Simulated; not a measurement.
# Ba2P2Ag2, RPBE: a self-consistent calculation at fixed positions

Program: an electronic-structure code (development build), plane waves with its own PAW datasets. The cell is a slab in vacuum. It was generated, and needn't be a real material.

## Input

Lengths are in Å, energies in eV and positions fractional. Keys for the starting density, mixing and convergence are left out.

```yaml
crystal:
  lattice:
    - [4.447405, 0.0, 0.0]
    - [1.90748, 9.678465, 0.0]
    - [0.0, 0.0, 12.695988]
  atoms:
    - { symbol: Ba, position: [0.615305, 0.845962, 0.264235] }
    - { symbol: Ba, position: [0.812648, 0.429399, 0.134808] }
    - { symbol: P, position: [0.934255, 0.135517, 0.254506] }
    - { symbol: P, position: [0.652335, 0.747514, 0.023871] }
    - { symbol: Ag, position: [0.185439, 0.685786, 0.105792] }
    - { symbol: Ag, position: [0.399449, 0.157259, 0.149802] }
kpoints:
  mp_grid: { grid: [4, 2, 1], shift: [0.0, 0.0, 0.0] }
magnetization:
  spin_polarized: false
scf:
  occupations: { method: cold, width: 0.0183 }
  lower_state_search: "off"
hamiltonian:
  pseudopotentials: { kind: paw }
  xc: rpbe
basis:
  ecutwfc: 420
```

## Result

- Free energy: -28633.1486 eV per cell, -4772.1914 eV per atom (its zero depends on the PAW datasets)
- Energy extrapolated to zero smearing: -28633.1480 eV per cell
- Valence electrons: 68
- k-points at the start of the run: 6
- Spin: not polarised

Electrons near each atom are the smooth valence density's integral over a sphere (radii in Å: Ba 1.40, P 1.39, Ag 1.40). The spheres may overlap, only waves up to 11 Å⁻¹ are summed, and the values aren't ionic charges.

| Atom | Electrons |
|---|---|
| Ba 1 | 7.35 |
| Ba 2 | 7.35 |
| P 3 | 4.24 |
| P 4 | 4.25 |
| Ag 5 | 18.10 |
| Ag 6 | 18.01 |

Long-wave Fourier components of the smooth valence density, as its integral over the cell times exp(-iG·r), in electrons:

| h k l | d, Å | Re | Im |
|---|---|---|---|
| 0 0 1 | 12.696 | 35.5 | -47.9 |
| 0 1 0 | 9.678 | 3.12 | 6.07 |
| 0 1 1 | 7.697 | -5.78 | 0.36 |
| 0 1 -1 | 7.697 | -4.41 | 11.8 |
| 0 0 2 | 6.348 | -9.78 | -40.3 |
| 0 1 2 | 5.308 | -10.5 | 13.7 |
| 0 1 -2 | 5.308 | -9.13 | 4.64 |
| 0 2 0 | 4.839 | -19.7 | -19.7 |
| 0 2 1 | 4.522 | -25.8 | -3.02 |
| 0 2 -1 | 4.522 | 0.46 | -27.2 |
| 1 0 0 | 4.364 | -7.23 | -10.4 |
| 1 1 0 | 4.302 | -8.49 | 6.36 |
| 0 0 3 | 4.232 | -21.2 | -14.8 |
| 1 0 1 | 4.127 | -9.54 | -4.72 |

This state isn't known to be the ground state.
